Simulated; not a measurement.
# NbBr6V2, PBE: a self-consistent calculation at fixed positions

Program: an electronic-structure code (development build), plane waves with its own PAW datasets. The cell is disordered. It was generated, and needn't be a real material.

## Input

Lengths are in Å, energies in eV and positions fractional. Keys for the starting density, mixing and convergence are left out.

```yaml
crystal:
  lattice:
    - [5.788705, -0.197552, 1.294774]
    - [-1.66362, 7.284615, -0.025076]
    - [-0.475645, 0.003838, 5.639891]
  atoms:
    - { symbol: Nb, position: [0.271149, 0.460673, 0.062454] }
    - { symbol: Br, position: [0.280836, 0.103626, 0.538193] }
    - { symbol: Br, position: [0.468475, 0.123985, 0.975835] }
    - { symbol: Br, position: [0.800545, 0.253558, 0.511764] }
    - { symbol: Br, position: [0.433876, 0.823612, 0.287218] }
    - { symbol: Br, position: [0.518709, 0.511268, 0.528434] }
    - { symbol: Br, position: [0.643473, 0.874352, 0.693948] }
    - { symbol: V, position: [0.026563, 0.673786, 0.687748] }
    - { symbol: V, position: [0.929155, 0.036254, 0.078929] }
kpoints:
  mp_grid: { grid: [3, 3, 3], shift: [0.0, 0.5, 0.5] }
magnetization:
  spin_polarized: false
scf:
  occupations: { method: fermi_dirac }
  lower_state_search: "off"
hamiltonian:
  pseudopotentials: { kind: paw }
  xc: pbe
basis:
  ecutwfc: 420
```

## Result

- Free energy: -27065.4764 eV per cell, -3007.2752 eV per atom (its zero depends on the PAW datasets)
- Energy extrapolated to zero smearing: -27065.1526 eV per cell
- Valence electrons: 81
- k-points at the start of the run: 14
- Spin: not polarised

Electrons near each atom are the smooth valence density's integral over a sphere (radii in Å: Nb 1.40, Br 1.40, V 1.40). The spheres may overlap, only waves up to 11 Å⁻¹ are summed, and the values aren't ionic charges.

| Atom | Electrons |
|---|---|
| Nb 1 | 10.79 |
| Br 2 | 6.03 |
| Br 3 | 6.07 |
| Br 4 | 5.99 |
| Br 5 | 6.10 |
| Br 6 | 6.03 |
| Br 7 | 6.08 |
| V 8 | 11.42 |
| V 9 | 11.43 |

Long-wave Fourier components of the smooth valence density, as its integral over the cell times exp(-iG·r), in electrons:

| h k l | d, Å | Re | Im |
|---|---|---|---|
| 0 1 0 | 7.224 | 4.90 | 1.10 |
| 1 0 0 | 5.686 | 1.22 | -6.00 |
| 0 0 1 | 5.600 | 1.40 | 4.34 |
| 1 -1 0 | 5.152 | 1.86 | 8.15 |
| 0 1 1 | 4.542 | -3.10 | -9.81 |
| 0 1 -1 | 4.319 | 12.8 | -1.68 |
| 1 0 1 | 4.312 | 0.48 | -0.83 |
| 1 1 0 | 4.000 | 2.55 | 13.3 |
| 1 -1 1 | 3.981 | 21.1 | 6.74 |
| 1 0 -1 | 3.730 | 7.61 | -10.1 |
| 1 -1 -1 | 3.627 | -4.62 | 18.1 |
| 0 2 0 | 3.612 | 8.40 | -8.88 |
| 1 -2 0 | 3.476 | 0.34 | 5.99 |
| 1 1 1 | 3.476 | -5.62 | 2.54 |

This state isn't known to be the ground state.
